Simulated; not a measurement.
# TmSn3, a composed functional: a self-consistent calculation at fixed positions

Program: an electronic-structure code (development build), plane waves with its own PAW datasets. The cell is a known structure type with other elements put in, at an estimated volume. It was generated, and needn't be a real material.

## Input

Lengths are in Å, energies in eV and positions fractional. Keys for the starting density, mixing and convergence are left out.

```yaml
crystal:
  lattice:
    - [4.598556, 0.0, 0.0]
    - [0.0, 4.598556, 0.0]
    - [0.0, 0.0, 4.598556]
  atoms:
    - { symbol: Tm, position: [0.0, 0.0, 0.0] }
    - { symbol: Sn, position: [0.0, 0.5, 0.5] }
    - { symbol: Sn, position: [0.5, 0.0, 0.5] }
    - { symbol: Sn, position: [0.5, 0.5, 0.0] }
kpoints:
  mp_grid: { grid: [4, 4, 4], shift: [0.0, 0.0, 0.0] }
magnetization:
  spin_polarized: false
scf:
  occupations: { method: fermi_dirac }
  lower_state_search: "off"
hamiltonian:
  pseudopotentials: { kind: paw }
  xc: { exchange: { slater: 0.44, b88: 0.56 }, correlation: pbe }
basis:
  ecutwfc: 420
```

## Result

- Free energy: -30636.3203 eV per cell, -7659.0801 eV per atom (its zero depends on the PAW datasets)
- Energy extrapolated to zero smearing: -30636.1636 eV per cell
- Valence electrons: 65
- k-points at the start of the run: 10
- Spin: not polarised

Electrons near each atom are the smooth valence density's integral over a sphere (radii in Å: Tm 1.40, Sn 1.40). The spheres may overlap, only waves up to 11 Å⁻¹ are summed, and the values aren't ionic charges.

| Atom | Electrons |
|---|---|
| Tm 1 | 20.88 |
| Sn 2 | 12.26 |
| Sn 3 | 12.26 |
| Sn 4 | 12.26 |

Long-wave Fourier components of the smooth valence density, as its integral over the cell times exp(-iG·r), in electrons:

| h k l | d, Å | Re | Im |
|---|---|---|---|
| 0 0 1 | 4.599 | 8.30 | 0.00 |
| 0 1 0 | 4.599 | 8.30 | 0.00 |
| 1 0 0 | 4.599 | 8.30 | 0.00 |
| 0 1 1 | 3.252 | 7.74 | 0.00 |
| 0 1 -1 | 3.252 | 7.74 | 0.00 |
| 1 0 1 | 3.252 | 7.74 | 0.00 |
| 1 0 -1 | 3.252 | 7.74 | 0.00 |
| 1 1 0 | 3.252 | 7.74 | 0.00 |
| 1 -1 0 | 3.252 | 7.74 | 0.00 |
| 1 1 1 | 2.655 | 36.3 | 0.00 |
| 1 1 -1 | 2.655 | 36.3 | 0.00 |
| 1 -1 1 | 2.655 | 36.3 | 0.00 |
| 1 -1 -1 | 2.655 | 36.3 | 0.00 |
| 0 0 2 | 2.299 | 31.7 | 0.00 |

This state isn't known to be the ground state.
